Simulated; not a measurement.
# Br8Zr4, PBE: a self-consistent calculation at fixed positions

Program: an electronic-structure code (development build), plane waves with its own PAW datasets. The cell is a known structure type with other elements put in, then strained and with its atoms displaced. It was generated, and needn't be a real material.

## Input

Lengths are in Å, energies in eV and positions fractional. Keys for the starting density, mixing and convergence are left out.

```yaml
crystal:
  lattice:
    - [3.587577, 0.011965, 0.013661]
    - [0.021829, 6.527761, -0.003574]
    - [0.054312, -0.007789, 13.975098]
  atoms:
    - { symbol: Br, position: [0.042519, 0.220226, 0.864222] }
    - { symbol: Br, position: [0.535093, 0.78781, 0.387039] }
    - { symbol: Zr, position: [0.026798, 0.481662, 0.008654] }
    - { symbol: Zr, position: [0.491017, 0.51327, 0.508692] }
    - { symbol: Br, position: [0.966723, 0.854773, 0.112982] }
    - { symbol: Br, position: [0.536112, 0.120865, 0.613768] }
    - { symbol: Br, position: [0.994165, 0.633328, 0.654021] }
    - { symbol: Br, position: [0.504958, 0.391829, 0.152431] }
    - { symbol: Br, position: [0.955416, 0.296506, 0.389858] }
    - { symbol: Br, position: [0.478169, 0.717569, 0.894158] }
    - { symbol: Zr, position: [0.954602, 0.86817, 0.499259] }
    - { symbol: Zr, position: [0.489161, 0.126903, 0.993835] }
kpoints:
  mp_grid: { grid: [5, 3, 2], shift: [0.0, 0.0, 0.5] }
magnetization:
  spin_polarized: false
scf:
  occupations: { method: fermi_dirac }
  lower_state_search: "off"
hamiltonian:
  pseudopotentials: { kind: paw }
  xc: pbe
basis:
  ecutwfc: 420
```

## Result

- Free energy: -39013.6618 eV per cell, -3251.1385 eV per atom (its zero depends on the PAW datasets)
- Energy extrapolated to zero smearing: -39013.5813 eV per cell
- Valence electrons: 104
- k-points at the start of the run: 15
- Spin: not polarised

Electrons near each atom are the smooth valence density's integral over a sphere (radii in Å: Br 1.40, Zr 1.40). The spheres may overlap, only waves up to 11 Å⁻¹ are summed, and the values aren't ionic charges.

| Atom | Electrons |
|---|---|
| Br 1 | 6.26 |
| Br 2 | 6.55 |
| Zr 3 | 10.13 |
| Zr 4 | 10.19 |
| Br 5 | 6.09 |
| Br 6 | 6.11 |
| Br 7 | 6.15 |
| Br 8 | 6.14 |
| Br 9 | 6.11 |
| Br 10 | 6.12 |
| Zr 11 | 10.45 |
| Zr 12 | 10.13 |

Long-wave Fourier components of the smooth valence density, as its integral over the cell times exp(-iG·r), in electrons:

| h k l | d, Å | Re | Im |
|---|---|---|---|
| 0 0 1 | 13.975 | -0.49 | 1.00 |
| 0 0 2 | 6.987 | 41.1 | -0.99 |
| 0 1 0 | 6.528 | -7.27 | 1.23 |
| 0 1 -1 | 5.917 | -0.67 | -14.9 |
| 0 1 1 | 5.912 | -0.44 | -12.1 |
| 0 1 -2 | 4.773 | -3.91 | -0.68 |
| 0 1 2 | 4.767 | -1.00 | 3.57 |
| 0 0 3 | 4.658 | -1.14 | -0.53 |
| 0 1 -3 | 3.794 | -2.12 | -9.70 |
| 0 1 3 | 3.790 | 3.03 | -7.70 |
| 1 0 0 | 3.587 | -0.46 | 2.20 |
| 0 0 4 | 3.494 | 1.75 | 4.05 |
| 1 0 1 | 3.481 | 2.92 | -5.06 |
| 1 0 -1 | 3.468 | -1.25 | -6.35 |

This state isn't known to be the ground state.
